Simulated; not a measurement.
# Pd3Gd, a composed functional: a self-consistent calculation at fixed positions

Program: an electronic-structure code (development build), plane waves with its own PAW datasets. The cell is a slab in vacuum. It was generated, and needn't be a real material.

## Input

Lengths are in Å, energies in eV and positions fractional. Keys for the starting density, mixing and convergence are left out.

```yaml
crystal:
  lattice:
    - [3.998198, 0.0, 0.0]
    - [0.152819, 4.144813, 0.0]
    - [0.0, 0.0, 19.39734082]
  atoms:
    - { symbol: Pd, position: [0.986768, 0.445333, 0.55002569], spin: 1.0 }
    - { symbol: Pd, position: [0.448239, 0.977849, 0.56179561], spin: -1.0 }
    - { symbol: Pd, position: [0.488626, 0.573137, 0.45498877], spin: 1.0 }
    - { symbol: Gd, position: [0.974304, 0.982426, 0.4382044], spin: -7.0 }
kpoints:
  mp_grid: { grid: [5, 4, 1], shift: [0.5, 0.5, 0.0] }
magnetization:
  spin_polarized: true
scf:
  occupations: { method: fermi_dirac, width: 0.0265 }
hamiltonian:
  pseudopotentials: { kind: paw }
  xc: { exchange: pbe, correlation: pbe }
efield:
  axis: 3
  dipole_correction: true
basis:
  ecutwfc: 420
```

## Result

- Free energy: -30250.5484 eV per cell, -7562.6371 eV per atom (its zero depends on the PAW datasets)
- Energy extrapolated to zero smearing: -30250.5430 eV per cell
- Valence electrons: 72
- k-points at the start of the run: 10
- Spin: collinear
- Total spin moment of the cell: about -7.4 μB

Electrons near each atom are the smooth valence density's integral over a sphere (radii in Å: Pd 1.40, Gd 1.40). The spheres may overlap, only waves up to 11 Å⁻¹ are summed, and the values aren't ionic charges. The spin moments are the program's own, from other spheres that don't overlap.

| Atom | Electrons | Spin moment, μB |
|---|---|---|
| Pd 1 | 17.17 | -0.09 |
| Pd 2 | 17.11 | -0.09 |
| Pd 3 | 17.39 | -0.01 |
| Gd 4 | 15.79 | -6.88 |

Long-wave Fourier components of the smooth valence density, as its integral over the cell times exp(-iG·r), in electrons:

| h k l | d, Å | Re | Im |
|---|---|---|---|
| 0 0 1 | 19.397 | -66.9 | 0.61 |
| 0 0 2 | 9.699 | 52.8 | -1.20 |
| 0 0 3 | 6.466 | -33.0 | 1.60 |
| 0 0 4 | 4.849 | 11.8 | -1.63 |
| 0 1 0 | 4.145 | 0.76 | 4.98 |
| 0 1 1 | 4.053 | 3.07 | -4.69 |
| 0 1 -1 | 4.053 | -2.98 | -4.60 |
| 1 0 0 | 3.995 | -0.79 | -2.26 |
| 1 0 1 | 3.913 | 2.62 | 0.63 |
| 1 0 -1 | 3.913 | -0.96 | 3.53 |
| 0 0 5 | 3.880 | 7.19 | 1.21 |
| 0 1 2 | 3.811 | -7.82 | 3.79 |
| 0 1 -2 | 3.811 | 3.41 | 3.67 |
| 1 0 2 | 3.694 | -4.13 | 0.58 |

This state isn't known to be the ground state.
